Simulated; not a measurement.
# K2OsBr6, PBE: a self-consistent calculation at fixed positions

Program: an electronic-structure code (development build), plane waves with its own PAW datasets. The cell is strained, with displaced atoms. It was generated, and needn't be a real material.

## Input

Lengths are in Å, energies in eV and positions fractional. Keys for the starting density, mixing and convergence are left out.

```yaml
crystal:
  lattice:
    - [-0.027547, 5.054124, 5.151957]
    - [5.181362, -0.064478, 5.188888]
    - [5.169773, 5.079466, -0.052889]
  atoms:
    - { symbol: K, position: [0.25611, 0.230502, 0.263929] }
    - { symbol: K, position: [0.738267, 0.748918, 0.758229] }
    - { symbol: Os, position: [0.999538, 0.002102, 0.989674] }
    - { symbol: Br, position: [0.747247, 0.257457, 0.251529] }
    - { symbol: Br, position: [0.26398, 0.743133, 0.236522] }
    - { symbol: Br, position: [0.228209, 0.793335, 0.741166] }
    - { symbol: Br, position: [0.780424, 0.227156, 0.768793] }
    - { symbol: Br, position: [0.272113, 0.222601, 0.749385] }
    - { symbol: Br, position: [0.753215, 0.75353, 0.244215] }
kpoints:
  mp_grid: { grid: [3, 3, 3], shift: [0.5, 0.0, 0.5] }
magnetization:
  spin_polarized: false
scf:
  occupations: { method: fermi_dirac }
  lower_state_search: "off"
hamiltonian:
  pseudopotentials: { kind: paw }
  xc: pbe
basis:
  ecutwfc: 420
```

## Result

- Free energy: -31166.3595 eV per cell, -3462.9288 eV per atom (its zero depends on the PAW datasets)
- Energy extrapolated to zero smearing: -31166.2140 eV per cell
- Valence electrons: 76
- k-points at the start of the run: 14
- Spin: not polarised

Electrons near each atom are the smooth valence density's integral over a sphere (radii in Å: K 1.40, Os 1.40, Br 1.40). The spheres may overlap, only waves up to 11 Å⁻¹ are summed, and the values aren't ionic charges.

| Atom | Electrons |
|---|---|
| K 1 | 7.79 |
| K 2 | 7.79 |
| Os 3 | 14.83 |
| Br 4 | 6.05 |
| Br 5 | 6.07 |
| Br 6 | 6.19 |
| Br 7 | 6.30 |
| Br 8 | 6.08 |
| Br 9 | 6.07 |

Long-wave Fourier components of the smooth valence density, as its integral over the cell times exp(-iG·r), in electrons:

| h k l | d, Å | Re | Im |
|---|---|---|---|
| 0 1 0 | 6.003 | 17.4 | -0.17 |
| 0 0 1 | 5.985 | 14.3 | 0.76 |
| 1 0 0 | 5.946 | 13.3 | 0.01 |
| 1 1 1 | 5.903 | 15.4 | 0.53 |
| 1 1 0 | 5.196 | 9.24 | -2.59 |
| 0 1 1 | 5.189 | 9.23 | 3.96 |
| 1 0 1 | 5.098 | 9.35 | 3.60 |
| 1 0 -1 | 3.678 | 14.4 | -0.21 |
| 0 1 -1 | 3.671 | 14.4 | -1.91 |
| 1 2 1 | 3.666 | 14.8 | 2.58 |
| 1 -1 0 | 3.651 | 14.8 | -1.53 |
| 1 1 2 | 3.623 | 14.5 | 1.75 |
| 2 1 1 | 3.608 | 14.6 | 3.12 |
| 1 1 -1 | 3.143 | 9.38 | -0.66 |

This state isn't known to be the ground state.
